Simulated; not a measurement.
# S4Cr4Sb2, r2SCAN: a self-consistent calculation at fixed positions

Program: an electronic-structure code (development build), plane waves with its own PAW datasets. The cell is a known structure type with other elements put in, at an estimated volume. It was generated, and needn't be a real material.

## Input

Lengths are in Å, energies in eV and positions fractional. Keys for the starting density, mixing and convergence are left out.

```yaml
crystal:
  lattice:
    - [6.43508201, 0.0, 0.0]
    - [0.0, 3.14607368, 0.0]
    - [-2.46262551, 0.0, 8.91437514]
  atoms:
    - { symbol: S, position: [0.2783, 0.25, 0.9891] }
    - { symbol: S, position: [0.7217, 0.75, 0.0109] }
    - { symbol: Cr, position: [0.6645, 0.25, 0.4802] }
    - { symbol: Cr, position: [0.3355, 0.75, 0.5198] }
    - { symbol: Sb, position: [0.9971, 0.25, 0.3378] }
    - { symbol: Sb, position: [0.0029, 0.75, 0.6622] }
    - { symbol: S, position: [0.526, 0.25, 0.6933] }
    - { symbol: S, position: [0.474, 0.75, 0.3067] }
    - { symbol: Cr, position: [0.8943, 0.25, 0.8857] }
    - { symbol: Cr, position: [0.1057, 0.75, 0.1143] }
kpoints:
  mp_grid: { grid: [3, 6, 2], shift: [0.5, 0.5, 0.0] }
magnetization:
  spin_polarized: false
scf:
  occupations: { method: fermi_dirac }
  lower_state_search: "off"
hamiltonian:
  pseudopotentials: { kind: paw }
  xc: r2scan
basis:
  ecutwfc: 500
```

## Result

- Free energy: -30154.5873 eV per cell, -3015.4587 eV per atom (its zero depends on the PAW datasets)
- Energy extrapolated to zero smearing: -30154.4831 eV per cell
- Valence electrons: 110
- k-points at the start of the run: 12
- Spin: not polarised

Electrons near each atom are the smooth valence density's integral over a sphere (radii in Å: S 1.32, Cr 1.40, Sb 1.40). The spheres may overlap, only waves up to 11 Å⁻¹ are summed, and the values aren't ionic charges.

| Atom | Electrons |
|---|---|
| S 1 | 5.30 |
| S 2 | 5.30 |
| Cr 3 | 13.51 |
| Cr 4 | 13.51 |
| Sb 5 | 13.15 |
| Sb 6 | 13.15 |
| S 7 | 5.42 |
| S 8 | 5.42 |
| Cr 9 | 13.43 |
| Cr 10 | 13.43 |

Long-wave Fourier components of the smooth valence density, as its integral over the cell times exp(-iG·r), in electrons:

| h k l | d, Å | Re | Im |
|---|---|---|---|
| 0 0 1 | 8.914 | -13.8 | 0.00 |
| 1 0 0 | 6.203 | 21.2 | 0.00 |
| 1 0 -1 | 5.878 | 23.3 | 0.00 |
| 1 0 1 | 4.554 | 7.52 | 0.00 |
| 0 0 2 | 4.457 | 17.0 | 0.00 |
| 1 0 -2 | 4.186 | 2.60 | 0.00 |
| 1 0 2 | 3.234 | -27.7 | 0.00 |
| 2 0 -1 | 3.206 | 8.10 | 0.00 |
| 2 0 0 | 3.101 | 13.8 | 0.00 |
| 1 0 -3 | 3.010 | 15.5 | 0.00 |
| 0 0 3 | 2.971 | -0.50 | 0.00 |
| 0 1 1 | 2.967 | -0.08 | 0.00 |
| 0 1 -1 | 2.967 | 0.08 | 0.00 |
| 2 0 -2 | 2.939 | -8.40 | 0.00 |

This state isn't known to be the ground state.
